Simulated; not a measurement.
# Br4Be2, a composed functional: a self-consistent calculation at fixed positions

Program: an electronic-structure code (development build), plane waves with its own PAW datasets. The cell is disordered. It was generated, and needn't be a real material.

## Input

Lengths are in Å, energies in eV and positions fractional. Keys for the starting density, mixing and convergence are left out.

```yaml
crystal:
  lattice:
    - [5.722905, 0.734155, 0.157297]
    - [1.041411, 6.038592, -0.690316]
    - [0.674193, -0.838714, 5.297522]
  atoms:
    - { symbol: Br, position: [0.587247, 0.228777, 0.174777] }
    - { symbol: Br, position: [0.374933, 0.524442, 0.784869] }
    - { symbol: Br, position: [0.800253, 0.656418, 0.061524] }
    - { symbol: Br, position: [0.163019, 0.093986, 0.896162] }
    - { symbol: Be, position: [0.004258, 0.384372, 0.480715] }
    - { symbol: Be, position: [0.807124, 0.891824, 0.624087] }
kpoints:
  mp_grid: { grid: [4, 3, 4], shift: [0.0, 0.5, 0.0] }
magnetization:
  spin_polarized: false
scf:
  occupations: { method: fermi_dirac }
  lower_state_search: "off"
hamiltonian:
  pseudopotentials: { kind: paw }
  xc:
    exchange: { pbe: { weight: 1.0, kappa: 0.661, mu: 0.1005 } }
    correlation: pbe
basis:
  ecutwfc: 420
```

## Result

- Free energy: -11036.2024 eV per cell, -1839.3671 eV per atom (its zero depends on the PAW datasets)
- Energy extrapolated to zero smearing: -11036.1110 eV per cell
- Valence electrons: 32
- k-points at the start of the run: 26
- Spin: not polarised

Electrons near each atom are the smooth valence density's integral over a sphere (radii in Å: Br 1.40, Be 1.31). The spheres may overlap, only waves up to 11 Å⁻¹ are summed, and the values aren't ionic charges.

| Atom | Electrons |
|---|---|
| Br 1 | 5.87 |
| Br 2 | 5.85 |
| Br 3 | 5.85 |
| Br 4 | 5.86 |
| Be 5 | 0.82 |
| Be 6 | 0.84 |

Long-wave Fourier components of the smooth valence density, as its integral over the cell times exp(-iG·r), in electrons:

| h k l | d, Å | Re | Im |
|---|---|---|---|
| 0 1 0 | 5.644 | -3.22 | -3.03 |
| 1 0 0 | 5.396 | -2.50 | 0.46 |
| 0 0 1 | 5.124 | 10.7 | 2.23 |
| 1 1 0 | 4.774 | 0.03 | 1.53 |
| 0 1 -1 | 4.508 | 2.43 | 0.93 |
| 1 0 1 | 4.194 | 8.42 | 2.16 |
| 1 1 -1 | 3.598 | -3.97 | -4.64 |
| 1 1 1 | 3.397 | 0.80 | 0.83 |
| 1 -1 0 | 3.379 | 5.08 | -3.62 |
| 1 0 -1 | 3.371 | -6.60 | -0.33 |
| 0 1 1 | 3.338 | -1.27 | -1.34 |
| 1 -1 1 | 3.337 | -1.33 | 0.78 |
| 1 2 0 | 2.934 | 0.54 | -5.58 |
| 0 2 -1 | 2.850 | -1.34 | -10.2 |

This state isn't known to be the ground state.
